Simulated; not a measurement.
# TeCl6Rb2, ωPBEh: a self-consistent calculation at fixed positions

Program: an electronic-structure code (development build), plane waves with its own PAW datasets. The cell is a known structure type with other elements put in, at an estimated volume. It was generated, and needn't be a real material.

## Input

Lengths are in Å, energies in eV and positions fractional. Keys for the starting density, mixing and convergence are left out.

```yaml
crystal:
  lattice:
    - [0.0, 5.122759, 5.122759]
    - [5.122759, 0.0, 5.122759]
    - [5.122759, 5.122759, 0.0]
  atoms:
    - { symbol: Te, position: [0.0, 0.0, 0.0] }
    - { symbol: Cl, position: [0.7601, 0.2399, 0.2399] }
    - { symbol: Cl, position: [0.2399, 0.7601, 0.2399] }
    - { symbol: Cl, position: [0.2399, 0.7601, 0.7601] }
    - { symbol: Cl, position: [0.7601, 0.2399, 0.7601] }
    - { symbol: Cl, position: [0.2399, 0.2399, 0.7601] }
    - { symbol: Cl, position: [0.7601, 0.7601, 0.2399] }
    - { symbol: Rb, position: [0.25, 0.25, 0.25] }
    - { symbol: Rb, position: [0.75, 0.75, 0.75] }
kpoints:
  mp_grid: { grid: [2, 2, 2], shift: [0, 0, 0] }
magnetization:
  spin_polarized: false
scf:
  occupations: { method: cold, width: 0.0249 }
hamiltonian:
  pseudopotentials: { kind: paw }
  xc: wpbeh
basis:
  ecutwfc: 420
```

## Result

The hybrid ran on the mesh above. Its free energy and density were then corrected to a 3×3×3 mesh, by adding the change that a PBE run showed between the two meshes.

- Free energy: -20015.4693 eV per cell, -2223.9410 eV per atom (its zero depends on the PAW datasets)
- Valence electrons: 76
- k-points at the start of the run: 3
- Spin: not polarised

Electrons near each atom are the smooth valence density's integral over a sphere (radii in Å: Te 1.40, Cl 1.28, Rb 1.40). The spheres may overlap, only waves up to 11 Å⁻¹ are summed, and the values aren't ionic charges.

| Atom | Electrons |
|---|---|
| Te 1 | 14.00 |
| Cl 2 | 6.25 |
| Cl 3 | 6.25 |
| Cl 4 | 6.25 |
| Cl 5 | 6.25 |
| Cl 6 | 6.25 |
| Cl 7 | 6.25 |
| Rb 8 | 7.43 |
| Rb 9 | 7.43 |

Long-wave Fourier components of the smooth valence density, as its integral over the cell times exp(-iG·r), in electrons:

| h k l | d, Å | Re | Im |
|---|---|---|---|
| 0 0 1 | 5.915 | 15.6 | 0.00 |
| 0 1 0 | 5.915 | 15.6 | 0.00 |
| 1 0 0 | 5.915 | 15.6 | 0.00 |
| 1 1 1 | 5.915 | 15.6 | 0.00 |
| 0 1 1 | 5.123 | 10.8 | 0.00 |
| 1 0 1 | 5.123 | 10.8 | 0.00 |
| 1 1 0 | 5.123 | 10.8 | 0.00 |
| 0 1 -1 | 3.622 | 12.0 | 0.00 |
| 1 0 -1 | 3.622 | 12.0 | 0.00 |
| 1 1 2 | 3.622 | 12.0 | 0.00 |
| 1 -1 0 | 3.622 | 12.0 | 0.00 |
| 1 2 1 | 3.622 | 12.0 | 0.00 |
| 2 1 1 | 3.622 | 12.0 | 0.00 |
| 0 1 2 | 3.089 | 8.93 | 0.00 |

This state isn't known to be the ground state.
